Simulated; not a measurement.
# FeCo, PBE: a self-consistent calculation at fixed positions

Program: an electronic-structure code (development build), plane waves with its own PAW datasets. The cell is a known structure type with other elements put in, at an estimated volume. It was generated, and needn't be a real material.

## Input

Lengths are in Å, energies in eV and positions fractional. Keys for the starting density, mixing and convergence are left out.

```yaml
crystal:
  lattice:
    - [3.53080546, 1.76540273, 1.76540273]
    - [1.76540273, 3.53080546, 1.76540273]
    - [1.76540273, 1.76540273, 3.53080546]
  atoms:
    - { symbol: Fe, position: [0.0, 0.0, 0.0], spin: 2.78, spin_axis: [0.73576, 0.05851, 0.67471] }
    - { symbol: Co, position: [0.5, 0.5, 0.5], spin: 2.09, spin_axis: [0.45553, 0.69447, -0.55697] }
kpoints:
  mp_grid: { grid: [8, 8, 8], shift: [0.0, 0.0, 0.0] }
magnetization:
  noncollinear: true
  spin_orbit: false
scf:
  occupations: { method: fermi_dirac }
hamiltonian:
  pseudopotentials: { kind: paw }
  xc: pbe
basis:
  ecutwfc: 420
```

## Result

The moments were held by a constraint that the input above leaves out: spin_locking {"lock_directions": true}.

- Free energy: -9606.3732 eV per cell, -4803.1866 eV per atom (its zero depends on the PAW datasets)
- Energy extrapolated to zero smearing: -9606.3065 eV per cell
- Valence electrons: 33
- k-points at the start of the run: 65
- Spin: spinor wavefunctions
- Total spin moment of the cell: about (1.9, 0.9, 0.7) μB

Electrons near each atom are the smooth valence density's integral over a sphere (radii in Å: Fe 1.40, Co 1.39). The spheres may overlap, only waves up to 11 Å⁻¹ are summed, and the values aren't ionic charges. The spin moments are the program's own, under a smooth weight round each atom that overlaps its neighbours', so an atom can show some of a neighbour's spin and they needn't add up to the total.

| Atom | Electrons | Spin moment (x, y, z), μB |
|---|---|---|
| Fe 1 | 16.14 | 1.40, 0.12, 1.28 |
| Co 2 | 17.08 | 0.52, 0.77, -0.59 |

Long-wave Fourier components of the smooth valence density, as its integral over the cell times exp(-iG·r), in electrons:

| h k l | d, Å | Re | Im |
|---|---|---|---|
| 1 1 1 | 4.077 | -1.11 | 0.00 |
| 1 0 0 | 2.129 | -1.18 | 0.00 |
| 0 0 1 | 2.129 | -1.18 | 0.00 |
| 0 1 0 | 2.129 | -1.18 | 0.00 |
| 0 1 1 | 2.038 | 18.2 | 0.00 |
| 1 0 1 | 2.038 | 18.2 | 0.00 |
| 1 1 0 | 2.038 | 18.2 | 0.00 |
| 2 2 2 | 2.038 | 18.2 | 0.00 |
| 2 1 1 | 1.765 | 15.8 | 0.00 |
| 1 1 2 | 1.765 | 15.8 | 0.00 |
| 1 2 1 | 1.765 | 15.8 | 0.00 |
| 2 1 2 | 1.620 | -1.14 | 0.00 |
| 2 2 1 | 1.620 | -1.14 | 0.00 |
| 1 2 2 | 1.620 | -1.14 | 0.00 |
